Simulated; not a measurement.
# TeCd2K2, PBE: a self-consistent calculation at fixed positions

Program: an electronic-structure code (development build), plane waves with its own PAW datasets. The cell is a known structure type with other elements put in, at an estimated volume. It was generated, and needn't be a real material.

## Input

Lengths are in Å, energies in eV and positions fractional. Keys for the starting density, mixing and convergence are left out.

```yaml
crystal:
  lattice:
    - [0.0, 4.537305, 0.0]
    - [4.537305, 0.0, 0.0]
    - [2.268652, 2.268652, -7.191915]
  atoms:
    - { symbol: Te, position: [0.0, 0.0, 0.0] }
    - { symbol: Cd, position: [0.344, 0.344, 0.312] }
    - { symbol: Cd, position: [0.656, 0.656, 0.688] }
    - { symbol: K, position: [0.25, 0.75, 0.5] }
    - { symbol: K, position: [0.75, 0.25, 0.5] }
kpoints:
  mp_grid: { grid: [4, 4, 3], shift: [0.5, 0.5, 0.5] }
magnetization:
  spin_polarized: false
scf:
  occupations: { method: fermi_dirac }
  lower_state_search: "off"
hamiltonian:
  pseudopotentials: { kind: paw }
  xc: pbe
basis:
  ecutwfc: 420
```

## Result

- Free energy: -26558.6332 eV per cell, -5311.7266 eV per atom (its zero depends on the PAW datasets)
- Energy extrapolated to zero smearing: -26558.6296 eV per cell
- Valence electrons: 74
- k-points at the start of the run: 16
- Spin: not polarised

Electrons near each atom are the smooth valence density's integral over a sphere (radii in Å: Te 1.40, Cd 1.40, K 1.40). The spheres may overlap, only waves up to 11 Å⁻¹ are summed, and the values aren't ionic charges.

| Atom | Electrons |
|---|---|
| Te 1 | 13.93 |
| Cd 2 | 18.88 |
| Cd 3 | 18.88 |
| K 4 | 8.20 |
| K 5 | 8.20 |

Long-wave Fourier components of the smooth valence density, as its integral over the cell times exp(-iG·r), in electrons:

| h k l | d, Å | Re | Im |
|---|---|---|---|
| 0 0 1 | 7.192 | -15.2 | 0.00 |
| 0 1 0 | 4.327 | -5.92 | 0.00 |
| 0 1 1 | 4.327 | -5.92 | 0.00 |
| 1 0 0 | 4.327 | -5.92 | 0.00 |
| 1 0 1 | 4.327 | -5.92 | 0.00 |
| 0 0 2 | 3.596 | 1.39 | 0.00 |
| 0 1 2 | 3.296 | 38.2 | 0.00 |
| 1 0 2 | 3.296 | 38.2 | 0.00 |
| 0 1 -1 | 3.296 | 38.2 | 0.00 |
| 1 0 -1 | 3.296 | 38.2 | 0.00 |
| 1 1 1 | 3.208 | 27.4 | 0.00 |
| 1 -1 0 | 3.208 | 27.4 | 0.00 |
| 1 1 0 | 2.930 | 8.65 | 0.00 |
| 1 1 2 | 2.930 | 8.65 | 0.00 |

This state isn't known to be the ground state.
